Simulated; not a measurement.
# Ti2Si4, a composed functional: a self-consistent calculation at fixed positions

Program: an electronic-structure code (development build), plane waves with its own PAW datasets. The cell is strained, with displaced atoms. It was generated, and needn't be a real material.

## Input

Lengths are in Å, energies in eV and positions fractional. Keys for the starting density, mixing and convergence are left out.

```yaml
crystal:
  lattice:
    - [-4.177278, 2.422471, -0.006319]
    - [0.01009, 2.428597, 4.319222]
    - [4.177759, 2.4233, 0.012716]
  atoms:
    - { symbol: Ti, position: [0.013928, 0.994644, 0.993451] }
    - { symbol: Ti, position: [0.741832, 0.492393, 0.227782] }
    - { symbol: Si, position: [0.687568, 0.979871, 0.350153] }
    - { symbol: Si, position: [0.344999, 0.988933, 0.664785] }
    - { symbol: Si, position: [0.119267, 0.492691, 0.970658] }
    - { symbol: Si, position: [0.453269, 0.491776, 0.59701] }
kpoints:
  mp_grid: { grid: [3, 3, 3], shift: [0, 0, 0] }
magnetization:
  spin_polarized: false
scf:
  occupations: { method: fermi_dirac }
hamiltonian:
  pseudopotentials: { kind: paw }
  xc:
    exchange: pbe
    correlation: pbe
    exx: { coeff: 0.186, omega: 0.226 }
basis:
  ecutwfc: 420
```

## Result

The hybrid ran on the mesh above. Its free energy and density were then corrected to a 5×4×5 mesh, by adding the change that a PBE run showed between the two meshes.

- Free energy: -7546.0279 eV per cell, -1257.6713 eV per atom (its zero depends on the PAW datasets)
- Valence electrons: 40
- k-points at the start of the run: 14
- Spin: not polarised

Electrons near each atom are the smooth valence density's integral over a sphere (radii in Å: Ti 1.40, Si 1.40). The spheres may overlap, only waves up to 11 Å⁻¹ are summed, and the values aren't ionic charges.

| Atom | Electrons |
|---|---|
| Ti 1 | 11.15 |
| Ti 2 | 11.16 |
| Si 3 | 3.48 |
| Si 4 | 3.51 |
| Si 5 | 3.55 |
| Si 6 | 3.53 |

Long-wave Fourier components of the smooth valence density, as its integral over the cell times exp(-iG·r), in electrons:

| h k l | d, Å | Re | Im |
|---|---|---|---|
| 0 1 0 | 4.316 | -0.01 | 0.09 |
| 1 0 -1 | 4.178 | 0.50 | -0.29 |
| 0 1 1 | 3.778 | 4.86 | 7.66 |
| 1 0 0 | 3.770 | 6.02 | 6.29 |
| 1 1 0 | 3.770 | 7.99 | -7.26 |
| 0 0 1 | 3.764 | 8.14 | -6.69 |
| 1 -1 -1 | 3.009 | 12.1 | -1.93 |
| 1 1 -1 | 2.995 | 12.3 | -1.07 |
| 1 1 1 | 2.423 | 0.24 | -1.19 |
| 0 2 1 | 2.377 | 6.78 | -4.81 |
| 1 -1 0 | 2.372 | 5.55 | -6.09 |
| 1 2 0 | 2.372 | 4.49 | 5.19 |
| 0 1 -1 | 2.367 | 4.73 | -5.58 |
| 1 -1 -2 | 2.329 | 7.70 | 4.90 |

This state isn't known to be the ground state.
